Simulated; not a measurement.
# HgSnCu2S4, PBE with spin-orbit coupling: a self-consistent calculation at fixed positions

Program: an electronic-structure code (development build), plane waves with its own PAW datasets. The cell is strained, with displaced atoms. It was generated, and needn't be a real material.

## Input

Lengths are in Å, energies in eV and positions fractional. Keys for the starting density, mixing and convergence are left out.

```yaml
crystal:
  lattice:
    - [-0.133218, 5.633109, 0.07937]
    - [5.837874, -0.133218, 0.02619]
    - [2.826841, 2.672706, -5.300748]
  atoms:
    - { symbol: Hg, position: [0.016267, 0.999821, 0.982516] }
    - { symbol: Sn, position: [0.537741, 0.492563, 0.976507] }
    - { symbol: Cu, position: [0.252845, 0.784295, 0.475505], spin: 1, spin_axis: [0.42993, 0.40649, -0.80618] }
    - { symbol: Cu, position: [0.756258, 0.256327, 0.501057], spin: 1, spin_axis: [0.42993, 0.40649, -0.80618] }
    - { symbol: S, position: [0.595458, 0.598522, 0.241311] }
    - { symbol: S, position: [0.394253, 0.870108, 0.690598] }
    - { symbol: S, position: [0.083405, 0.132691, 0.301698] }
    - { symbol: S, position: [0.8771, 0.396752, 0.752353] }
kpoints:
  mp_grid: { grid: [4, 4, 4], shift: [0.5, 0.0, 0.0] }
magnetization:
  noncollinear: true
  spin_orbit: true
scf:
  occupations: { method: fermi_dirac, width: 0.0228 }
hamiltonian:
  pseudopotentials: { kind: paw_fr }
  xc: pbe
basis:
  ecutwfc: 420
```

## Result

- Free energy: -36740.5173 eV per cell, -4592.5647 eV per atom (its zero depends on the PAW datasets)
- Energy extrapolated to zero smearing: -36740.5173 eV per cell
- Valence electrons: 96
- k-points at the start of the run: 64
- Spin: spinor wavefunctions, with every site's spin moment under 0.01 μB

Electrons near each atom are the smooth valence density's integral over a sphere (radii in Å: Hg 1.40, Sn 1.40, Cu 1.40, S 1.32). The spheres may overlap, only waves up to 11 Å⁻¹ are summed, and the values aren't ionic charges.

| Atom | Electrons |
|---|---|
| Hg 1 | 18.52 |
| Sn 2 | 12.57 |
| Cu 3 | 18.72 |
| Cu 4 | 18.57 |
| S 5 | 5.48 |
| S 6 | 5.42 |
| S 7 | 5.37 |
| S 8 | 5.56 |

Long-wave Fourier components of the smooth valence density, as its integral over the cell times exp(-iG·r), in electrons:

| h k l | d, Å | Re | Im |
|---|---|---|---|
| 0 0 1 | 5.352 | -9.13 | 0.88 |
| 0 1 0 | 5.144 | 7.42 | -1.04 |
| 0 1 1 | 5.100 | 2.11 | -0.20 |
| 1 0 0 | 5.041 | 6.01 | 1.53 |
| 1 0 1 | 4.922 | 2.25 | 2.77 |
| 1 -1 0 | 4.147 | -7.56 | -6.23 |
| 1 1 1 | 3.958 | -7.25 | 1.74 |
| 1 -1 -1 | 3.301 | 50.7 | 5.51 |
| 1 -1 1 | 3.256 | 52.3 | -7.85 |
| 1 1 0 | 3.225 | 52.1 | -19.1 |
| 1 1 2 | 3.142 | 49.4 | 12.2 |
| 0 1 -1 | 3.058 | -1.28 | 0.37 |
| 1 0 -1 | 3.053 | 6.86 | 1.39 |
| 0 1 2 | 3.030 | 6.83 | 0.24 |

This state isn't known to be the ground state.
